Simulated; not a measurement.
# La3Ni2O10, PBE: a self-consistent calculation at fixed positions

Program: an electronic-structure code (development build), plane waves with its own PAW datasets. The cell is a slab in vacuum. It was generated, and needn't be a real material.

## Input

Lengths are in Å, energies in eV and positions fractional. Keys for the starting density, mixing and convergence are left out.

```yaml
crystal:
  lattice:
    - [5.503122, 0.0, 0.0]
    - [0.012001, -5.839819, 0.0]
    - [0.0, 0.0, 17.991145]
  atoms:
    - { symbol: La, position: [0.597156, 0.582291, 0.082893] }
    - { symbol: La, position: [0.059951, 0.520217, 0.251739] }
    - { symbol: La, position: [0.543419, 0.028866, 0.251748] }
    - { symbol: Ni, position: [0.171194, 0.159492, 0.021592] }
    - { symbol: Ni, position: [0.039694, 0.018864, 0.144456] }
    - { symbol: O, position: [0.917314, 0.911975, 0.049463] }
    - { symbol: O, position: [0.279078, 0.26223, 0.120634] }
    - { symbol: O, position: [0.917467, 0.386302, 0.012135] }
    - { symbol: O, position: [0.808104, 0.264894, 0.154296] }
    - { symbol: O, position: [0.286169, 0.786422, 0.153735] }
    - { symbol: O, position: [0.39083, 0.912275, 0.01158] }
    - { symbol: O, position: [0.80107, 0.756768, 0.328723] }
    - { symbol: O, position: [0.803006, 0.793139, 0.178212] }
    - { symbol: O, position: [0.490901, 0.454107, 0.262465] }
    - { symbol: O, position: [0.112896, 0.086689, 0.246386] }
kpoints:
  mp_grid: { grid: [3, 3, 1], shift: [0.0, 0.0, 0.0] }
magnetization:
  spin_polarized: false
scf:
  occupations: { method: fermi_dirac }
  lower_state_search: "off"
hamiltonian:
  pseudopotentials: { kind: paw }
  xc: pbe
basis:
  ecutwfc: 420
```

## Result

- Free energy: -36100.6556 eV per cell, -2406.7104 eV per atom (its zero depends on the PAW datasets)
- Energy extrapolated to zero smearing: -36100.3313 eV per cell
- Valence electrons: 129
- k-points at the start of the run: 5
- Spin: not polarised

Electrons near each atom are the smooth valence density's integral over a sphere (radii in Å: La 1.40, Ni 1.38, O 0.95). The spheres may overlap, only waves up to 11 Å⁻¹ are summed, and the values aren't ionic charges.

| Atom | Electrons |
|---|---|
| La 1 | 8.13 |
| La 2 | 8.15 |
| La 3 | 8.16 |
| Ni 4 | 17.77 |
| Ni 5 | 18.48 |
| O 6 | 5.41 |
| O 7 | 5.50 |
| O 8 | 5.41 |
| O 9 | 5.53 |
| O 10 | 5.56 |
| O 11 | 5.39 |
| O 12 | 5.40 |
| O 13 | 5.62 |
| O 14 | 5.46 |
| O 15 | 5.57 |

Long-wave Fourier components of the smooth valence density, as its integral over the cell times exp(-iG·r), in electrons:

| h k l | d, Å | Re | Im |
|---|---|---|---|
| 0 0 1 | 17.991 | 65.7 | -82.0 |
| 0 0 2 | 8.996 | -7.89 | -50.2 |
| 0 0 3 | 5.997 | 1.21 | -6.10 |
| 0 1 0 | 5.840 | 24.8 | -8.97 |
| 0 1 1 | 5.554 | 19.4 | -26.9 |
| 0 1 -1 | 5.554 | 18.6 | -0.57 |
| 1 0 0 | 5.503 | 24.2 | -11.4 |
| 1 0 1 | 5.262 | 15.9 | -28.4 |
| 1 0 -1 | 5.262 | 18.3 | -2.02 |
| 0 1 2 | 4.898 | -1.88 | -27.8 |
| 0 1 -2 | 4.898 | 11.7 | 6.49 |
| 1 0 2 | 4.694 | -4.43 | -25.8 |
| 1 0 -2 | 4.694 | 12.8 | 4.70 |
| 0 0 4 | 4.498 | 15.3 | -9.40 |

This state isn't known to be the ground state.
